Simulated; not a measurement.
# Te4Bi2K2, PBE: a self-consistent calculation at fixed positions

Program: an electronic-structure code (development build), plane waves with its own PAW datasets. The cell is a known structure type with other elements put in, then strained and with its atoms displaced. It was generated, and needn't be a real material.

## Input

Lengths are in Å, energies in eV and positions fractional. Keys for the starting density, mixing and convergence are left out.

```yaml
crystal:
  lattice:
    - [4.722334, 4.678807, -0.103633]
    - [4.647654, -4.604808, 0.112379]
    - [4.085497, 0.166268, -5.870752]
  atoms:
    - { symbol: Te, position: [0.533563, 0.892864, 0.729238] }
    - { symbol: Te, position: [0.098741, 0.477363, 0.759238] }
    - { symbol: Te, position: [0.470235, 0.090732, 0.275058] }
    - { symbol: Te, position: [0.923995, 0.526757, 0.213995] }
    - { symbol: Bi, position: [0.151062, 0.843106, 0.745153] }
    - { symbol: Bi, position: [0.891231, 0.146253, 0.228409] }
    - { symbol: K, position: [0.625899, 0.367124, 0.742765] }
    - { symbol: K, position: [0.392843, 0.612291, 0.240112] }
kpoints:
  mp_grid: { grid: [3, 3, 3], shift: [0.0, 0.0, 0.0] }
magnetization:
  spin_polarized: false
scf:
  occupations: { method: fermi_dirac }
  lower_state_search: "off"
hamiltonian:
  pseudopotentials: { kind: paw }
  xc: pbe
basis:
  ecutwfc: 420
```

## Result

- Free energy: -55785.8943 eV per cell, -6973.2368 eV per atom (its zero depends on the PAW datasets)
- Energy extrapolated to zero smearing: -55785.8913 eV per cell
- Valence electrons: 112
- k-points at the start of the run: 14
- Spin: not polarised

Electrons near each atom are the smooth valence density's integral over a sphere (radii in Å: Te 1.40, Bi 1.40, K 1.40). The spheres may overlap, only waves up to 11 Å⁻¹ are summed, and the values aren't ionic charges.

| Atom | Electrons |
|---|---|
| Te 1 | 14.37 |
| Te 2 | 14.51 |
| Te 3 | 14.30 |
| Te 4 | 14.45 |
| Bi 5 | 13.26 |
| Bi 6 | 13.06 |
| K 7 | 7.92 |
| K 8 | 7.93 |

Long-wave Fourier components of the smooth valence density, as the integral over the cell of the density times exp(-iG·r), in electrons:

| h k l | d, Å | Re | Im |
|---|---|---|---|
| 0 1 0 | 5.961 | -1.27 | 1.30 |
| 1 0 0 | 5.884 | 2.02 | -2.93 |
| 0 0 1 | 5.870 | 1.33 | 0.49 |
| 1 0 1 | 5.684 | 24.3 | -0.61 |
| 0 1 1 | 5.455 | -26.7 | -1.63 |
| 1 1 1 | 4.660 | -1.55 | 0.35 |
| 1 -1 0 | 4.638 | -39.5 | 2.79 |
| 1 1 0 | 3.848 | -10.2 | -0.92 |
| 1 -1 1 | 3.723 | -0.14 | -1.71 |
| 1 -1 -1 | 3.560 | -0.05 | 4.01 |
| 0 1 -1 | 3.520 | 11.1 | 0.38 |
| 1 1 2 | 3.479 | 3.13 | -0.90 |
| 1 0 -1 | 3.433 | -5.94 | 3.10 |
| 2 0 1 | 3.321 | 52.6 | -5.16 |

This state isn't known to be the ground state.
